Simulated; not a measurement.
# Mn, a composed functional: a self-consistent calculation at fixed positions

Program: an electronic-structure code (development build), plane waves with its own PAW datasets. The system is an isolated atom, molecule or cluster in a periodic box.

## Input

Lengths are in Å, energies in eV and positions fractional. Keys for the starting density, mixing and convergence are left out.

```yaml
crystal:
  lattice:
    - [11.067692, 0.0, 0.0]
    - [0.0, 11.33229, 0.0]
    - [0.0, 0.0, 10.841223]
  atoms:
    - { symbol: Mn, position: [0.5, 0.5, 0.5], spin: 5.0 }
kpoints:
  mp_grid: { grid: [1, 1, 1], shift: [0.0, 0.0, 0.0] }
magnetization:
  spin_polarized: true
scf:
  occupations: { method: fermi_dirac }
hamiltonian:
  pseudopotentials: { kind: paw }
  xc:
    exchange: { pbe: { weight: 1.0, kappa: 1.172, mu: 0.1554 } }
    correlation: pbe
basis:
  ecutwfc: 420
```

## Result

- Free energy: -3873.7144 eV per cell, -3873.7144 eV per atom (its zero depends on the PAW datasets)
- Energy extrapolated to zero smearing: -3873.6943 eV per cell
- Valence electrons: 15
- k-points at the start of the run: 1
- Spin: collinear
- Total spin moment of the cell: about 5.0 μB

Electrons near each atom are the smooth valence density's integral over a sphere (radii in Å: Mn 1.40). The spheres may overlap, only waves up to 11 Å⁻¹ are summed, and the values aren't ionic charges. The spin moments are the program's own, from other spheres that don't overlap.

| Atom | Electrons | Spin moment, μB |
|---|---|---|
| Mn 1 | 13.54 | 5.00 |

Long-wave Fourier components of the smooth valence density, as its integral over the cell times exp(-iG·r), in electrons:

| h k l | d, Å | Re | Im |
|---|---|---|---|
| 0 1 0 | 11.332 | -14.5 | 0.00 |
| 1 0 0 | 11.068 | -14.4 | 0.00 |
| 0 0 1 | 10.841 | -14.4 | 0.00 |
| 1 1 0 | 7.918 | 13.9 | 0.00 |
| 1 -1 0 | 7.918 | 13.9 | 0.00 |
| 0 1 1 | 7.834 | 13.9 | 0.00 |
| 0 1 -1 | 7.834 | 13.9 | 0.00 |
| 1 0 1 | 7.745 | 13.9 | 0.00 |
| 1 0 -1 | 7.745 | 13.9 | 0.00 |
| 1 1 1 | 6.394 | -13.5 | 0.00 |
| 1 1 -1 | 6.394 | -13.5 | 0.00 |
| 1 -1 1 | 6.394 | -13.5 | 0.00 |
| 1 -1 -1 | 6.394 | -13.5 | 0.00 |
| 0 2 0 | 5.666 | 13.1 | 0.00 |

This state isn't known to be the ground state.
